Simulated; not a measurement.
# KNa3HgP2, r2SCANh: a self-consistent calculation at fixed positions

Program: an electronic-structure code (development build), plane waves with its own PAW datasets. The cell is a crystal's, with a point defect. It was generated, and needn't be a real material.

## Input

Lengths are in Å, energies in eV and positions fractional. Keys for the starting density, mixing and convergence are left out.

```yaml
crystal:
  lattice:
    - [5.11083, 0.025801, -0.271705]
    - [-2.53307, 4.437287, 0.202135]
    - [-0.475099, -2.837155, 8.675882]
  atoms:
    - { symbol: K, position: [0.230755, 0.431777, 0.644986] }
    - { symbol: Na, position: [0.789571, 0.566354, 0.379922] }
    - { symbol: Hg, position: [0.978812, 0.972184, 0.005631] }
    - { symbol: P, position: [0.077666, 0.206171, 0.280916] }
    - { symbol: P, position: [0.928249, 0.807399, 0.725328] }
    - { symbol: Na, position: [0.409041, 0.823034, 0.208436] }
    - { symbol: Na, position: [0.580508, 0.187334, 0.805801] }
kpoints:
  mp_grid: { grid: [3, 3, 1], shift: [0, 0, 0] }
magnetization:
  spin_polarized: false
scf:
  occupations: { method: fermi_dirac }
hamiltonian:
  pseudopotentials: { kind: paw }
  xc: r2scanh
total_charge: -1
basis:
  ecutwfc: 500
```

## Result

The hybrid ran on the mesh above. Its free energy and density were then corrected to a 4×4×2 mesh, by adding the change that an r2SCAN run showed between the two meshes.

- Free energy: -21350.1155 eV per cell, -3050.0165 eV per atom (its zero depends on the PAW datasets)
- Valence electrons: 67
- k-points at the start of the run: 5
- Spin: not polarised

Electrons near each atom are the smooth valence density's integral over a sphere (radii in Å: K 1.40, Na 1.40, Hg 1.40, P 1.39). The spheres may overlap, only waves up to 11 Å⁻¹ are summed, and the values aren't ionic charges.

| Atom | Electrons |
|---|---|
| K 1 | 7.94 |
| Na 2 | 8.26 |
| Hg 3 | 18.73 |
| P 4 | 4.46 |
| P 5 | 4.51 |
| Na 6 | 8.27 |
| Na 7 | 8.29 |

Long-wave Fourier components of the smooth valence density, as its integral over the cell times exp(-iG·r), in electrons:

| h k l | d, Å | Re | Im |
|---|---|---|---|
| 0 0 1 | 8.680 | 11.1 | -0.20 |
| 1 -1 0 | 4.410 | 11.5 | -2.54 |
| 0 1 -1 | 4.363 | 14.5 | 2.46 |
| 0 0 2 | 4.340 | -3.91 | 1.39 |
| 1 0 0 | 4.323 | 11.1 | 2.37 |
| 1 0 -1 | 4.306 | 8.87 | 2.17 |
| 0 1 0 | 4.250 | 10.8 | 2.81 |
| 1 -1 1 | 4.035 | 11.2 | 1.23 |
| 1 -1 -1 | 3.837 | 6.14 | -0.55 |
| 0 1 -2 | 3.622 | 4.54 | 4.90 |
| 1 0 1 | 3.544 | 7.94 | -0.48 |
| 1 0 -2 | 3.516 | 34.9 | 5.22 |
| 0 1 1 | 3.435 | 34.3 | 0.88 |
| 1 -1 2 | 3.195 | 34.2 | -3.82 |

This state isn't known to be the ground state.
